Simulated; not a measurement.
# PtSe, r2SCAN: a self-consistent calculation at fixed positions

Program: an electronic-structure code (development build), plane waves with its own PAW datasets. The cell is a known structure type with other elements put in, then strained and with its atoms displaced. It was generated, and needn't be a real material.

## Input

Lengths are in Å, energies in eV and positions fractional. Keys for the starting density, mixing and convergence are left out.

```yaml
crystal:
  lattice:
    - [-0.001608, 2.620521, 2.611675]
    - [2.616752, -0.008217, 2.618284]
    - [2.610066, 2.620444, -0.001531]
  atoms:
    - { symbol: Pt, position: [0.036225, 0.920616, 0.028503] }
    - { symbol: Se, position: [0.465579, 0.470408, 0.48461] }
kpoints:
  mp_grid: { grid: [6, 6, 6], shift: [0.0, 0.5, 0.0] }
magnetization:
  spin_polarized: false
scf:
  occupations: { method: gaussian, width: 0.1907 }
  lower_state_search: "off"
hamiltonian:
  pseudopotentials: { kind: paw }
  xc: r2scan
basis:
  ecutwfc: 500
```

## Result

- Free energy: -18014.7237 eV per cell, -9007.3619 eV per atom (its zero depends on the PAW datasets)
- Energy extrapolated to zero smearing: -18014.7110 eV per cell
- Valence electrons: 34
- k-points at the start of the run: 108
- Spin: not polarised

Electrons near each atom are the smooth valence density's integral over a sphere (radii in Å: Pt 1.40, Se 1.40). The spheres may overlap, only waves up to 11 Å⁻¹ are summed, and the values aren't ionic charges.

| Atom | Electrons |
|---|---|
| Pt 1 | 17.10 |
| Se 2 | 15.36 |

Long-wave Fourier components of the smooth valence density, as its integral over the cell times exp(-iG·r), in electrons:

| h k l | d, Å | Re | Im |
|---|---|---|---|
| 0 1 0 | 3.031 | -1.07 | 3.26 |
| 1 0 0 | 3.021 | 0.04 | -4.83 |
| 0 0 1 | 3.021 | -0.05 | -3.03 |
| 1 1 1 | 3.019 | 1.35 | -4.22 |
| 1 0 1 | 2.625 | 18.1 | -0.80 |
| 1 1 0 | 2.616 | 18.1 | 6.36 |
| 0 1 1 | 2.614 | 18.4 | 5.70 |
| 0 1 -1 | 1.856 | 11.5 | 4.16 |
| 1 -1 0 | 1.855 | 11.3 | -3.50 |
| 1 2 1 | 1.851 | 10.2 | 7.62 |
| 2 1 1 | 1.850 | 10.9 | 3.93 |
| 1 1 2 | 1.849 | 11.5 | 3.52 |
| 1 0 -1 | 1.847 | 12.6 | 0.58 |
| 1 -1 1 | 1.585 | -3.54 | -3.77 |

This state isn't known to be the ground state.
